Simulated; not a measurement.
# K2TiF6, PBE: a self-consistent calculation at fixed positions

Program: an electronic-structure code (development build), plane waves with its own PAW datasets. The cell is strained, with displaced atoms. It was generated, and needn't be a real material.

## Input

Lengths are in Å, energies in eV and positions fractional. Keys for the starting density, mixing and convergence are left out.

```yaml
crystal:
  lattice:
    - [3.012539, 4.772966, -0.007759]
    - [-3.002066, 4.76692, 0.008877]
    - [-0.013527, 0.000525, 4.680467]
  atoms:
    - { symbol: K, position: [0.3248, 0.357083, 0.679868] }
    - { symbol: K, position: [0.65784, 0.660483, 0.296063] }
    - { symbol: Ti, position: [0.002857, 0.993489, 0.985862] }
    - { symbol: F, position: [0.141627, 0.155686, 0.245415] }
    - { symbol: F, position: [0.699756, 0.151459, 0.253148] }
    - { symbol: F, position: [0.180881, 0.672156, 0.209799] }
    - { symbol: F, position: [0.294904, 0.853577, 0.794301] }
    - { symbol: F, position: [0.859776, 0.835699, 0.763006] }
    - { symbol: F, position: [0.869084, 0.306056, 0.76612] }
kpoints:
  mp_grid: { grid: [4, 4, 4], shift: [0.0, 0.5, 0.0] }
magnetization:
  spin_polarized: false
scf:
  occupations: { method: fermi_dirac }
  lower_state_search: "off"
hamiltonian:
  pseudopotentials: { kind: paw }
  xc: pbe
basis:
  ecutwfc: 420
```

## Result

- Free energy: -10437.4919 eV per cell, -1159.7213 eV per atom (its zero depends on the PAW datasets)
- Energy extrapolated to zero smearing: -10437.4919 eV per cell
- Valence electrons: 72
- k-points at the start of the run: 32
- Spin: not polarised

Electrons near each atom are the smooth valence density's integral over a sphere (radii in Å: K 1.40, Ti 1.40, F 0.96). The spheres may overlap, only waves up to 11 Å⁻¹ are summed, and the values aren't ionic charges.

| Atom | Electrons |
|---|---|
| K 1 | 7.82 |
| K 2 | 7.82 |
| Ti 3 | 12.71 |
| F 4 | 6.72 |
| F 5 | 6.70 |
| F 6 | 6.72 |
| F 7 | 6.77 |
| F 8 | 6.75 |
| F 9 | 6.72 |

Long-wave Fourier components of the smooth valence density, as its integral over the cell times exp(-iG·r), in electrons:

| h k l | d, Å | Re | Im |
|---|---|---|---|
| 1 0 0 | 5.093 | 14.1 | -1.80 |
| 0 1 0 | 5.083 | 10.8 | 0.44 |
| 1 1 0 | 4.770 | 14.0 | -0.44 |
| 0 0 1 | 4.680 | 8.88 | 0.19 |
| 1 0 -1 | 3.454 | 9.16 | -4.90 |
| 0 1 1 | 3.451 | 10.3 | 3.97 |
| 1 0 1 | 3.438 | 12.3 | 1.54 |
| 0 1 -1 | 3.435 | 10.5 | 2.47 |
| 1 1 1 | 3.341 | 9.43 | -1.34 |
| 1 1 -1 | 3.340 | 12.6 | -0.64 |
| 1 -1 0 | 3.007 | 7.03 | 2.44 |
| 2 1 0 | 2.814 | 6.62 | -2.42 |
| 1 2 0 | 2.809 | 5.87 | -0.55 |
| 2 0 0 | 2.546 | -11.8 | 0.17 |

This state isn't known to be the ground state.
